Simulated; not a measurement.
# CdMgC2O6, r2SCAN: a self-consistent calculation at fixed positions

Program: an electronic-structure code (development build), plane waves with its own PAW datasets. The cell is a slab in vacuum. It was generated, and needn't be a real material.

## Input

Lengths are in Å, energies in eV and positions fractional. Keys for the starting density, mixing and convergence are left out.

```yaml
crystal:
  lattice:
    - [4.687076, 0.0, 0.0]
    - [-2.315126, -5.357623, 0.0]
    - [0.0, 0.0, 20.24684304]
  atoms:
    - { symbol: Cd, position: [0.226404, 0.885124, 0.5156145] }
    - { symbol: Mg, position: [0.536571, 0.477777, 0.41981854] }
    - { symbol: C, position: [0.561245, 0.558391, 0.56084121] }
    - { symbol: C, position: [0.907265, 0.192564, 0.47155074] }
    - { symbol: O, position: [0.883392, 0.764183, 0.4733911] }
    - { symbol: O, position: [0.435877, 0.756336, 0.47356261] }
    - { symbol: O, position: [0.112913, 0.644442, 0.58018146] }
    - { symbol: O, position: [0.543374, 0.005059, 0.55984977] }
    - { symbol: O, position: [0.028306, 0.990354, 0.56143013] }
    - { symbol: O, position: [0.345311, 0.122929, 0.45459826] }
kpoints:
  mp_grid: { grid: [4, 4, 1], shift: [0.0, 0.5, 0.0] }
magnetization:
  spin_polarized: false
scf:
  occupations: { method: fermi_dirac, width: 0.0159 }
  lower_state_search: "off"
hamiltonian:
  pseudopotentials: { kind: paw }
  xc: r2scan
efield:
  axis: 3
  dipole_correction: true
basis:
  ecutwfc: 500
```

## Result

- Free energy: -14067.0014 eV per cell, -1406.7001 eV per atom (its zero depends on the PAW datasets)
- Energy extrapolated to zero smearing: -14066.9984 eV per cell
- Valence electrons: 74
- k-points at the start of the run: 8
- Spin: not polarised

Electrons near each atom are the smooth valence density's integral over a sphere (radii in Å: Cd 1.40, Mg 1.40, C 1.06, O 0.95). The spheres may overlap, only waves up to 11 Å⁻¹ are summed, and the values aren't ionic charges.

| Atom | Electrons |
|---|---|
| Cd 1 | 23.34 |
| Mg 2 | 8.94 |
| C 3 | 2.69 |
| C 4 | 2.81 |
| O 5 | 5.77 |
| O 6 | 5.79 |
| O 7 | 5.46 |
| O 8 | 5.72 |
| O 9 | 5.79 |
| O 10 | 5.71 |

Long-wave Fourier components of the smooth valence density, as its integral over the cell times exp(-iG·r), in electrons:

| h k l | d, Å | Re | Im |
|---|---|---|---|
| 0 0 1 | 20.247 | -69.7 | 1.78 |
| 0 0 2 | 10.123 | 57.8 | -3.13 |
| 0 0 3 | 6.749 | -41.1 | 3.71 |
| 0 1 0 | 5.358 | 15.1 | 19.9 |
| 0 1 1 | 5.179 | -19.5 | -14.2 |
| 0 1 -1 | 5.179 | -11.6 | -24.3 |
| 0 0 4 | 5.062 | 23.5 | -3.44 |
| 0 1 2 | 4.735 | 23.4 | 8.33 |
| 0 1 -2 | 4.735 | 9.62 | 26.6 |
| 1 0 0 | 4.303 | -5.35 | -17.1 |
| 1 -1 0 | 4.286 | -1.79 | -18.5 |
| 1 0 1 | 4.209 | 7.38 | 22.2 |
| 1 0 -1 | 4.209 | 1.94 | 11.2 |
| 0 1 3 | 4.196 | -25.5 | -3.56 |

This state isn't known to be the ground state.
